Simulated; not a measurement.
# As2EuMn2, PBE: a self-consistent calculation at fixed positions

Program: an electronic-structure code (development build), plane waves with its own PAW datasets. The cell is strained, with displaced atoms. It was generated, and needn't be a real material.

## Input

Lengths are in Å, energies in eV and positions fractional. Keys for the starting density, mixing and convergence are left out.

```yaml
crystal:
  lattice:
    - [2.139334, 3.497568, -0.04582]
    - [-2.153821, 3.505932, 0.03616]
    - [-0.138163, -0.0094, 6.764792]
  atoms:
    - { symbol: As, position: [0.314721, 0.313731, 0.243313] }
    - { symbol: As, position: [0.717344, 0.629114, 0.695807] }
    - { symbol: Eu, position: [0.018565, 0.908661, 0.964842] }
    - { symbol: Mn, position: [0.363456, 0.25824, 0.59622] }
    - { symbol: Mn, position: [0.686788, 0.636663, 0.38124] }
kpoints:
  mp_grid: { grid: [5, 5, 3], shift: [0.0, 0.0, 0.0] }
magnetization:
  spin_polarized: false
scf:
  occupations: { method: fermi_dirac }
  lower_state_search: "off"
hamiltonian:
  pseudopotentials: { kind: paw }
  xc: pbe
basis:
  ecutwfc: 420
```

## Result

- Free energy: -26270.8248 eV per cell, -5254.1650 eV per atom (its zero depends on the PAW datasets)
- Energy extrapolated to zero smearing: -26270.3017 eV per cell
- Valence electrons: 77
- k-points at the start of the run: 38
- Spin: not polarised

Electrons near each atom are the smooth valence density's integral over a sphere (radii in Å: As 1.40, Eu 1.40, Mn 1.40). The spheres may overlap, only waves up to 11 Å⁻¹ are summed, and the values aren't ionic charges.

| Atom | Electrons |
|---|---|
| As 1 | 14.24 |
| As 2 | 14.57 |
| Eu 3 | 14.77 |
| Mn 4 | 14.54 |
| Mn 5 | 14.66 |

Long-wave Fourier components of the smooth valence density, as its integral over the cell times exp(-iG·r), in electrons:

| h k l | d, Å | Re | Im |
|---|---|---|---|
| 0 0 1 | 6.761 | -11.1 | 0.95 |
| 0 1 0 | 3.665 | -10.9 | 1.11 |
| 1 0 0 | 3.652 | -7.67 | 1.30 |
| 1 1 0 | 3.502 | -17.4 | 1.44 |
| 0 0 2 | 3.381 | -4.76 | -2.48 |
| 0 1 1 | 3.267 | 9.97 | 9.06 |
| 1 0 -1 | 3.261 | 27.3 | -8.87 |
| 0 1 -1 | 3.180 | 22.4 | 1.66 |
| 1 0 1 | 3.167 | 11.5 | -2.45 |
| 1 1 -1 | 3.113 | 16.3 | 6.04 |
| 1 1 1 | 3.106 | 23.8 | 10.7 |
| 0 1 2 | 2.526 | -0.34 | 5.93 |
| 1 0 -2 | 2.525 | 19.5 | -8.26 |
| 0 1 -2 | 2.446 | 26.9 | 2.79 |

This state isn't known to be the ground state.
